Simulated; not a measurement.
# In2Ag4Tm2, PBE: a self-consistent calculation at fixed positions

Program: an electronic-structure code (development build), plane waves with its own PAW datasets. The cell matches entry 1509654 of the Crystallography Open Database, at 0.978 times its volume per atom.

## Input

Lengths are in Å, energies in eV and positions fractional. Keys for the starting density, mixing and convergence are left out.

```yaml
crystal:
  lattice:
    - [3.40791164, 6.81582329, 3.40791164]
    - [3.40791164, 0.0, 3.40791164]
    - [-3.40791164, 0.0, 3.40791164]
  atoms:
    - { symbol: In, position: [0.0, 0.0, 0.0] }
    - { symbol: In, position: [0.5, 0.0, 0.5] }
    - { symbol: Ag, position: [0.25, 0.25, 0.0] }
    - { symbol: Ag, position: [0.75, 0.25, 0.5] }
    - { symbol: Ag, position: [0.25, 0.75, 0.5] }
    - { symbol: Ag, position: [0.75, 0.75, 0.0] }
    - { symbol: Tm, position: [0.0, 0.5, 0.5], spin: 2.0 }
    - { symbol: Tm, position: [0.5, 0.5, 0.0], spin: 2.0 }
kpoints:
  mp_grid: { grid: [3, 5, 4], shift: [0.0, 0.5, 0.5] }
magnetization:
  spin_polarized: true
scf:
  occupations: { method: fermi_dirac, width: 0.128 }
hamiltonian:
  pseudopotentials: { kind: paw }
  xc: pbe
basis:
  ecutwfc: 420
```

## Result

- Free energy: -67383.6832 eV per cell, -8422.9604 eV per atom (its zero depends on the PAW datasets)
- Energy extrapolated to zero smearing: -67383.3096 eV per cell
- Valence electrons: 148
- k-points at the start of the run: 30 (the crystal's symmetry wasn't imposed)
- Spin: collinear
- Total spin moment of the cell: about 2.8 μB

Electrons near each atom are the smooth valence density's integral over a sphere (radii in Å: In 1.40, Ag 1.40, Tm 1.40). The spheres may overlap, only waves up to 11 Å⁻¹ are summed, and the values aren't ionic charges. The spin moments are the program's own, from other spheres that don't overlap.

| Atom | Electrons | Spin moment, μB |
|---|---|---|
| In 1 | 11.53 | 0.00 |
| In 2 | 11.53 | 0.00 |
| Ag 3 | 18.14 | 0.00 |
| Ag 4 | 18.14 | 0.00 |
| Ag 5 | 18.14 | 0.00 |
| Ag 6 | 18.14 | 0.00 |
| Tm 7 | 20.96 | 1.40 |
| Tm 8 | 20.96 | 1.40 |

Long-wave Fourier components of the smooth valence density, as the integral over the cell of the density times exp(-iG·r), in electrons:

| h k l | d, Å | Re | Im |
|---|---|---|---|
| 0 1 0 | 3.935 | -17.4 | 0.00 |
| 1 0 1 | 3.935 | -17.4 | 0.00 |
| 1 0 -1 | 3.935 | -17.4 | 0.00 |
| 2 1 0 | 3.935 | -17.4 | 0.00 |
| 2 0 0 | 3.408 | -4.49 | 0.00 |
| 1 1 1 | 3.408 | -4.48 | 0.00 |
| 1 1 -1 | 3.408 | -4.48 | 0.00 |
| 1 -1 1 | 2.410 | 80.8 | 0.00 |
| 3 1 1 | 2.410 | 80.8 | 0.00 |
| 1 -1 -1 | 2.410 | 80.8 | 0.00 |
| 3 1 -1 | 2.410 | 80.8 | 0.00 |
| 0 0 2 | 2.410 | 80.8 | 0.00 |
| 2 2 0 | 2.410 | 80.8 | 0.00 |
| 2 -1 0 | 2.055 | -14.1 | 0.00 |

This state isn't known to be the ground state. An open f shell has many self-consistent states, and a run often ends in a higher one.
